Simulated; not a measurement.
# BaMn2O3, B3LYP: a self-consistent calculation at fixed positions

Program: an electronic-structure code (development build), plane waves with its own PAW datasets. The cell matches entry 2002227 of the Crystallography Open Database, at 1.032 times its volume per atom.

## Input

Lengths are in Å, energies in eV and positions fractional. Keys for the starting density, mixing and convergence are left out.

```yaml
crystal:
  lattice:
    - [0.0, 0.0, 3.589408]
    - [0.0, -4.431181, 0.0]
    - [5.541249, 2.21559, -1.794704]
  atoms:
    - { symbol: Ba, position: [0.5, 0.0, 0.0], spin: 0.0 }
    - { symbol: Mn, position: [0.1883, 0.6883, 0.3766], spin: -4.5 }
    - { symbol: Mn, position: [0.8117, 0.3117, 0.6234], spin: 4.5 }
    - { symbol: O, position: [0.203, 0.203, 0.406], spin: 0.0 }
    - { symbol: O, position: [0.797, 0.797, 0.594], spin: 0.0 }
    - { symbol: O, position: [0.0, 0.5, 0.0], spin: 0.0 }
kpoints:
  mp_grid: { grid: [5, 5, 3], shift: [0, 0, 0] }
magnetization:
  spin_polarized: true
scf:
  occupations: { method: fermi_dirac }
hamiltonian:
  pseudopotentials: { kind: paw }
  xc: b3lyp
basis:
  ecutwfc: 420
```

## Result

- Free energy: -15488.4184 eV per cell, -2581.4031 eV per atom (its zero depends on the PAW datasets)
- Energy extrapolated to zero smearing: -15488.4184 eV per cell
- Valence electrons: 58
- k-points at the start of the run: 38
- Spin: collinear
- Total spin moment of the cell: about 0.0 μB

Electrons near each atom are the smooth valence density's integral over a sphere (radii in Å: Ba 1.40, Mn 1.40, O 0.95). The spheres may overlap, only waves up to 11 Å⁻¹ are summed, and the values aren't ionic charges. The spin moments are the program's own, from other spheres that don't overlap.

| Atom | Electrons | Spin moment, μB |
|---|---|---|
| Ba 1 | 7.38 | 0.00 |
| Mn 2 | 14.20 | -4.07 |
| Mn 3 | 14.20 | 4.07 |
| O 4 | 5.70 | 0.02 |
| O 5 | 5.70 | -0.02 |
| O 6 | 5.68 | 0.00 |

Long-wave Fourier components of the smooth valence density, as its integral over the cell times exp(-iG·r), in electrons:

| h k l | d, Å | Re | Im |
|---|---|---|---|
| 0 0 1 | 5.541 | -15.5 | 0.00 |
| 0 1 -1 | 4.114 | -5.91 | 0.00 |
| 0 1 0 | 4.114 | -5.91 | 0.00 |
| 1 0 0 | 3.415 | 12.0 | 0.00 |
| 1 0 -1 | 3.415 | 12.0 | 0.00 |
| 0 1 -2 | 2.837 | 10.2 | 0.00 |
| 0 1 1 | 2.837 | 10.2 | 0.00 |
| 1 1 -1 | 2.789 | -18.5 | 0.00 |
| 1 -1 0 | 2.789 | -18.5 | 0.00 |
| 0 0 2 | 2.771 | 11.1 | 0.00 |
| 1 0 1 | 2.574 | -22.0 | 0.00 |
| 1 0 -2 | 2.574 | -22.0 | 0.00 |
| 1 1 0 | 2.491 | 0.34 | 0.00 |
| 1 1 -2 | 2.491 | 0.34 | 0.00 |

This state isn't known to be the ground state.
